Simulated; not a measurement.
# ZrS4Ag2Rb2, a composed functional: a self-consistent calculation at fixed positions

Program: an electronic-structure code (development build), plane waves with its own PAW datasets. The cell is a known structure type with other elements put in, then strained and with its atoms displaced. It was generated, and needn't be a real material.

## Input

Lengths are in Å, energies in eV and positions fractional. Keys for the starting density, mixing and convergence are left out.

```yaml
crystal:
  lattice:
    - [5.883204, -0.03686, 0.05379]
    - [2.984546, -7.040956, 0.075619]
    - [-0.053872, 0.041886, -5.791533]
  atoms:
    - { symbol: Zr, position: [0.005068, 0.998093, 0.007071] }
    - { symbol: S, position: [0.173484, 0.174802, 0.280545] }
    - { symbol: S, position: [0.858775, 0.811494, 0.27497] }
    - { symbol: S, position: [0.34361, 0.805957, 0.756154] }
    - { symbol: S, position: [0.650337, 0.238328, 0.751784] }
    - { symbol: Ag, position: [0.022963, 0.989846, 0.502011] }
    - { symbol: Ag, position: [0.505133, 0.996585, 0.996402] }
    - { symbol: Rb, position: [0.461604, 0.529607, 0.320312] }
    - { symbol: Rb, position: [0.997331, 0.50242, 0.780218] }
kpoints:
  mp_grid: { grid: [4, 3, 3], shift: [0.5, 0.0, 0.0] }
magnetization:
  spin_polarized: false
scf:
  occupations: { method: fermi_dirac, width: 0.0198 }
  lower_state_search: "off"
hamiltonian:
  pseudopotentials: { kind: paw }
  xc: { exchange: { rpbe: 0.39, pbe: 0.61 }, correlation: pbe }
basis:
  ecutwfc: 420
```

## Result

- Free energy: -29535.5708 eV per cell, -3281.7301 eV per atom (its zero depends on the PAW datasets)
- Energy extrapolated to zero smearing: -29535.5708 eV per cell
- Valence electrons: 92
- k-points at the start of the run: 18
- Spin: not polarised

Electrons near each atom are the smooth valence density's integral over a sphere (radii in Å: Zr 1.40, S 1.32, Ag 1.40, Rb 1.40). The spheres may overlap, only waves up to 11 Å⁻¹ are summed, and the values aren't ionic charges.

| Atom | Electrons |
|---|---|
| Zr 1 | 10.15 |
| S 2 | 5.43 |
| S 3 | 5.44 |
| S 4 | 5.50 |
| S 5 | 5.27 |
| Ag 6 | 18.41 |
| Ag 7 | 18.17 |
| Rb 8 | 7.47 |
| Rb 9 | 7.46 |

Long-wave Fourier components of the smooth valence density, as its integral over the cell times exp(-iG·r), in electrons:

| h k l | d, Å | Re | Im |
|---|---|---|---|
| 0 1 0 | 7.022 | 36.8 | 2.94 |
| 0 0 1 | 5.790 | 6.42 | 0.87 |
| 1 1 0 | 5.449 | 10.6 | -1.43 |
| 1 0 0 | 5.402 | 8.99 | -4.25 |
| 0 1 -1 | 4.498 | 7.79 | 1.31 |
| 0 1 1 | 4.437 | 10.4 | -2.89 |
| 1 1 -1 | 4.013 | -25.8 | 2.68 |
| 1 0 -1 | 3.973 | -17.6 | 1.85 |
| 1 0 1 | 3.928 | -20.8 | 4.19 |
| 1 1 1 | 3.925 | -23.2 | -0.64 |
| 1 2 0 | 3.685 | 5.98 | -1.29 |
| 1 -1 0 | 3.641 | 6.72 | -2.58 |
| 0 2 0 | 3.511 | 34.0 | 1.91 |
| 1 2 -1 | 3.141 | -18.0 | -18.5 |

This state isn't known to be the ground state.
